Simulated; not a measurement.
# HfCo2Cl, PBE with spin-orbit coupling: a self-consistent calculation at fixed positions

Program: an electronic-structure code (development build), plane waves with its own PAW datasets. The cell is a known structure type with other elements put in, then strained and with its atoms displaced. It was generated, and needn't be a real material.

## Input

Lengths are in Å, energies in eV and positions fractional. Keys for the starting density, mixing and convergence are left out.

```yaml
crystal:
  lattice:
    - [0.088946, 3.082974, 3.194848]
    - [3.081998, 0.048619, 3.235175]
    - [3.071629, 3.112932, 0.058989]
  atoms:
    - { symbol: Hf, position: [0.022685, 0.977749, 0.002424] }
    - { symbol: Co, position: [0.241186, 0.242198, 0.25497] }
    - { symbol: Co, position: [0.745905, 0.773743, 0.739094] }
    - { symbol: Cl, position: [0.509053, 0.512238, 0.4952] }
kpoints:
  mp_grid: { grid: [5, 5, 5], shift: [0.5, 0.5, 0.0] }
magnetization:
  noncollinear: true
  spin_orbit: true
scf:
  occupations: { method: fermi_dirac, width: 0.0121 }
hamiltonian:
  pseudopotentials: { kind: paw_fr }
  xc: pbe
basis:
  ecutwfc: 420
```

## Result

- Free energy: -27070.2195 eV per cell, -6767.5549 eV per atom (its zero depends on the PAW datasets)
- Energy extrapolated to zero smearing: -27070.2176 eV per cell
- Valence electrons: 67
- k-points at the start of the run: 63
- Spin: spinor wavefunctions, with every site's spin moment under 0.01 μB

Electrons near each atom are the smooth valence density's integral over a sphere (radii in Å: Hf 1.40, Co 1.39, Cl 1.28). The spheres may overlap, only waves up to 11 Å⁻¹ are summed, and the values aren't ionic charges.

| Atom | Electrons |
|---|---|
| Hf 1 | 24.10 |
| Co 2 | 16.68 |
| Co 3 | 16.68 |
| Cl 4 | 6.22 |

Long-wave Fourier components of the smooth valence density, as its integral over the cell times exp(-iG·r), in electrons:

| h k l | d, Å | Re | Im |
|---|---|---|---|
| 1 1 1 | 3.650 | 13.5 | 0.07 |
| 0 1 0 | 3.572 | 17.6 | 2.87 |
| 0 0 1 | 3.560 | 13.7 | -0.44 |
| 1 0 0 | 3.511 | 15.2 | -2.48 |
| 1 1 0 | 3.184 | -4.18 | -0.28 |
| 1 0 1 | 3.073 | -4.59 | -4.41 |
| 0 1 1 | 3.030 | -4.57 | 2.84 |
| 1 2 1 | 2.231 | 36.1 | 0.46 |
| 2 1 1 | 2.217 | 36.0 | -1.42 |
| 0 1 -1 | 2.205 | 35.7 | 0.47 |
| 1 1 2 | 2.186 | 35.8 | 0.00 |
| 1 0 -1 | 2.161 | 35.2 | -1.37 |
| 1 -1 0 | 2.131 | 34.3 | -1.75 |
| 2 2 1 | 1.930 | 13.7 | 0.07 |

A later search on this cell and these settings reached a state 5.9 meV per atom lower, so the state above isn't the ground state.
